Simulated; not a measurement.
# Ca2Ti2O6, PBE +U: a self-consistent calculation at fixed positions

Program: an electronic-structure code (development build), plane waves with its own PAW datasets. The cell matches entry 1011210 of the Crystallography Open Database, at 1.038 times its volume per atom.

## Input

Lengths are in Å, energies in eV and positions fractional. Keys for the starting density, mixing and convergence are left out.

```yaml
crystal:
  lattice:
    - [5.36885398, 5.43366097, 0.0]
    - [2.68442699, -2.71683048, 0.0]
    - [0.0, 0.0, -3.82462495]
  atoms:
    - { symbol: Ca, position: [0.25, 0.5, 0.0] }
    - { symbol: Ca, position: [0.75, 0.5, 0.0] }
    - { symbol: Ti, position: [0.0, 0.0, 0.5] }
    - { symbol: Ti, position: [0.5, 0.0, 0.5] }
    - { symbol: O, position: [0.0, 0.0, 0.0] }
    - { symbol: O, position: [0.5, 0.0, 0.0] }
    - { symbol: O, position: [0.25, 0.0, 0.5] }
    - { symbol: O, position: [0.75, 0.0, 0.5] }
    - { symbol: O, position: [0.0, 0.5, 0.5] }
    - { symbol: O, position: [0.5, 0.5, 0.5] }
kpoints:
  mp_grid: { grid: [3, 5, 5], shift: [0.5, 0.0, 0.5] }
magnetization:
  spin_polarized: true
scf:
  occupations: { method: fermi_dirac }
hamiltonian:
  pseudopotentials: { kind: paw }
  xc: pbe
  hubbard:
    projectors: all-electron-ortho-atomic
    sites: [{ species: Ti, l: d, u_eff: 2.49 }]
basis:
  ecutwfc: 420
```

## Result

- Free energy: -12049.0649 eV per cell, -1204.9065 eV per atom (its zero depends on the PAW datasets)
- Energy extrapolated to zero smearing: -12049.0649 eV per cell
- Valence electrons: 80
- k-points at the start of the run: 24
- Spin: collinear, with every site's spin moment under 0.01 μB

Electrons near each atom are the smooth valence density's integral over a sphere (radii in Å: Ca 1.40, Ti 1.40, O 0.95). The spheres may overlap, only waves up to 11 Å⁻¹ are summed, and the values aren't ionic charges.

| Atom | Electrons |
|---|---|
| Ca 1 | 8.37 |
| Ca 2 | 8.37 |
| Ti 3 | 12.44 |
| Ti 4 | 12.44 |
| O 5 | 5.78 |
| O 6 | 5.78 |
| O 7 | 5.79 |
| O 8 | 5.79 |
| O 9 | 5.79 |
| O 10 | 5.79 |

Long-wave Fourier components of the smooth valence density, as the integral over the cell of the density times exp(-iG·r), in electrons:

| h k l | d, Å | Re | Im |
|---|---|---|---|
| 0 0 1 | 3.825 | -13.7 | 0.00 |
| 2 0 0 | 3.819 | 13.7 | 0.00 |
| 0 1 0 | 3.819 | 13.7 | 0.00 |
| 2 -1 0 | 2.717 | 14.9 | 0.00 |
| 2 0 1 | 2.702 | -14.9 | 0.00 |
| 2 0 -1 | 2.702 | -14.9 | 0.00 |
| 0 1 1 | 2.702 | -14.9 | 0.00 |
| 0 1 -1 | 2.702 | -14.9 | 0.00 |
| 2 1 0 | 2.684 | 14.8 | 0.00 |
| 2 -1 1 | 2.215 | 18.4 | 0.00 |
| 2 -1 -1 | 2.215 | 18.4 | 0.00 |
| 2 1 1 | 2.197 | 18.2 | 0.00 |
| 2 1 -1 | 2.197 | 18.2 | 0.00 |
| 0 0 2 | 1.912 | 32.8 | 0.00 |

This state isn't known to be the ground state.
